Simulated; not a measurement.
# Y2F2O2, a composed functional: a self-consistent calculation at fixed positions

Program: an electronic-structure code (development build), plane waves with its own PAW datasets. The cell is strained, with displaced atoms. It was generated, and needn't be a real material.

## Input

Lengths are in Å, energies in eV and positions fractional. Keys for the starting density, mixing and convergence are left out.

```yaml
crystal:
  lattice:
    - [3.658902, 0.039882, 0.037535]
    - [-1.794912, 3.138195, -0.029102]
    - [-1.755693, 1.012981, 6.011521]
  atoms:
    - { symbol: "Y", position: [0.250882, 0.764079, 0.730567] }
    - { symbol: "Y", position: [0.765221, 0.245616, 0.277208] }
    - { symbol: F, position: [0.374913, 0.632834, 0.112699] }
    - { symbol: F, position: [0.623161, 0.367665, 0.881808] }
    - { symbol: O, position: [0.11327, 0.886714, 0.349802] }
    - { symbol: O, position: [0.881934, 0.113088, 0.653318] }
kpoints:
  mp_grid: { grid: [6, 6, 3], shift: [0.5, 0.0, 0.0] }
magnetization:
  spin_polarized: false
scf:
  occupations: { method: cold, width: 0.2277 }
  lower_state_search: "off"
hamiltonian:
  pseudopotentials: { kind: paw }
  xc: { exchange: { rpw86: 0.21, rpbe: 0.79 }, correlation: pbe }
basis:
  ecutwfc: 420
```

## Result

- Free energy: -10498.4640 eV per cell, -1749.7440 eV per atom (its zero depends on the PAW datasets)
- Energy extrapolated to zero smearing: -10498.4640 eV per cell
- Valence electrons: 48
- k-points at the start of the run: 54
- Spin: not polarised

Electrons near each atom are the smooth valence density's integral over a sphere (radii in Å: Y 1.40, F 0.96, O 0.95). The spheres may overlap, only waves up to 11 Å⁻¹ are summed, and the values aren't ionic charges.

| Atom | Electrons |
|---|---|
| Y 1 | 9.27 |
| Y 2 | 9.26 |
| F 3 | 6.81 |
| F 4 | 6.82 |
| O 5 | 5.85 |
| O 6 | 5.85 |

Long-wave Fourier components of the smooth valence density, as its integral over the cell times exp(-iG·r), in electrons:

| h k l | d, Å | Re | Im |
|---|---|---|---|
| 0 0 1 | 6.033 | 0.73 | 0.31 |
| 1 0 0 | 3.155 | -0.38 | 0.04 |
| 0 1 0 | 3.114 | 0.29 | 0.00 |
| 1 -1 -1 | 3.078 | -0.37 | 0.25 |
| 0 0 2 | 3.016 | -12.0 | 0.60 |
| 1 0 -1 | 3.000 | -10.4 | 0.30 |
| 1 -1 0 | 2.982 | -9.80 | 0.22 |
| 0 1 1 | 2.975 | -9.81 | 0.56 |
| 1 0 1 | 2.628 | -9.57 | -0.95 |
| 0 1 -1 | 2.598 | -9.46 | 0.05 |
| 1 -1 -2 | 2.552 | -9.48 | 0.24 |
| 1 -1 1 | 2.395 | 1.19 | 0.03 |
| 1 0 -2 | 2.378 | 1.10 | -0.40 |
| 0 1 2 | 2.371 | 1.44 | 0.18 |

This state isn't known to be the ground state.
